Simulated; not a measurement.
# H4Ti2Fe2, PBE with spin-orbit coupling: a self-consistent calculation at fixed positions

Program: an electronic-structure code (development build), plane waves with its own PAW datasets. The cell is strained, with displaced atoms. It was generated, and needn't be a real material.

## Input

Lengths are in Å, energies in eV and positions fractional. Keys for the starting density, mixing and convergence are left out.

```yaml
crystal:
  lattice:
    - [4.546869, -0.001914, -0.002987]
    - [-0.558654, 4.561027, 0.072233]
    - [-0.001798, 0.043708, 2.745612]
  atoms:
    - { symbol: H, position: [0.994422, 0.978724, 0.970088] }
    - { symbol: Ti, position: [0.293989, 0.212537, 0.470906], spin: 1, spin_axis: [-0.94909, -0.16138, 0.27051] }
    - { symbol: Ti, position: [0.712778, 0.763914, 0.520162], spin: 1, spin_axis: [-0.94909, -0.16138, 0.27051] }
    - { symbol: H, position: [0.527112, 0.999475, 0.016164] }
    - { symbol: H, position: [0.969364, 0.48091, 0.459931] }
    - { symbol: H, position: [0.517444, 0.495894, 0.947781] }
    - { symbol: Fe, position: [0.20739, 0.740076, 0.990332], spin: 4, spin_axis: [-0.94909, -0.16138, 0.27051] }
    - { symbol: Fe, position: [0.790959, 0.28888, 0.962782], spin: 4, spin_axis: [-0.94909, -0.16138, 0.27051] }
kpoints:
  mp_grid: { grid: [4, 4, 7], shift: [0.0, 0.5, 0.5] }
magnetization:
  noncollinear: true
  spin_orbit: true
scf:
  occupations: { method: fermi_dirac }
hamiltonian:
  pseudopotentials: { kind: paw_fr }
  xc: pbe
basis:
  ecutwfc: 420
```

## Result

- Free energy: -14026.1119 eV per cell, -1753.2640 eV per atom (its zero depends on the PAW datasets)
- Energy extrapolated to zero smearing: -14026.0301 eV per cell
- Valence electrons: 60
- k-points at the start of the run: 112
- Spin: spinor wavefunctions
- Total spin moment of the cell: about (-0.2, 0.0, 0.1) μB

Electrons near each atom are the smooth valence density's integral over a sphere (radii in Å: H 0.66, Ti 1.40, Fe 1.40). The spheres may overlap, only waves up to 11 Å⁻¹ are summed, and the values aren't ionic charges. The spin moments are the program's own, under a smooth weight round each atom that overlaps its neighbours', so an atom can show some of a neighbour's spin and they needn't add up to the total.

| Atom | Electrons | Spin moment (x, y, z), μB |
|---|---|---|
| H 1 | 0.79 | -0.07, -0.01, 0.02 |
| Ti 2 | 11.34 | 0.01, 0.00, 0.00 |
| Ti 3 | 11.49 | 0.00, 0.00, 0.00 |
| H 4 | 0.77 | -0.02, 0.00, 0.01 |
| H 5 | 0.74 | 0.02, 0.00, 0.00 |
| H 6 | 0.77 | 0.01, 0.00, 0.00 |
| Fe 7 | 16.38 | -0.51, -0.07, 0.14 |
| Fe 8 | 16.51 | 0.28, 0.04, -0.08 |

Long-wave Fourier components of the smooth valence density, as its integral over the cell times exp(-iG·r), in electrons:

| h k l | d, Å | Re | Im |
|---|---|---|---|
| 0 1 0 | 4.559 | -1.13 | 0.62 |
| 1 0 0 | 4.513 | 2.33 | 0.55 |
| 1 -1 0 | 3.423 | -9.69 | -3.92 |
| 1 1 0 | 3.028 | 6.44 | -2.67 |
| 0 0 1 | 2.745 | 9.21 | 2.94 |
| 0 1 1 | 2.385 | -3.96 | -0.37 |
| 1 0 1 | 2.348 | 3.54 | 0.45 |
| 1 0 -1 | 2.342 | 10.2 | -0.95 |
| 0 1 -1 | 2.319 | -3.47 | 1.18 |
| 0 2 0 | 2.280 | -26.3 | 2.01 |
| 2 0 0 | 2.256 | -24.1 | 0.16 |
| 1 -1 -1 | 2.164 | -25.7 | 1.56 |
| 1 -2 0 | 2.143 | 6.38 | -0.83 |
| 2 -1 0 | 2.128 | -12.8 | -0.11 |

This state isn't known to be the ground state.
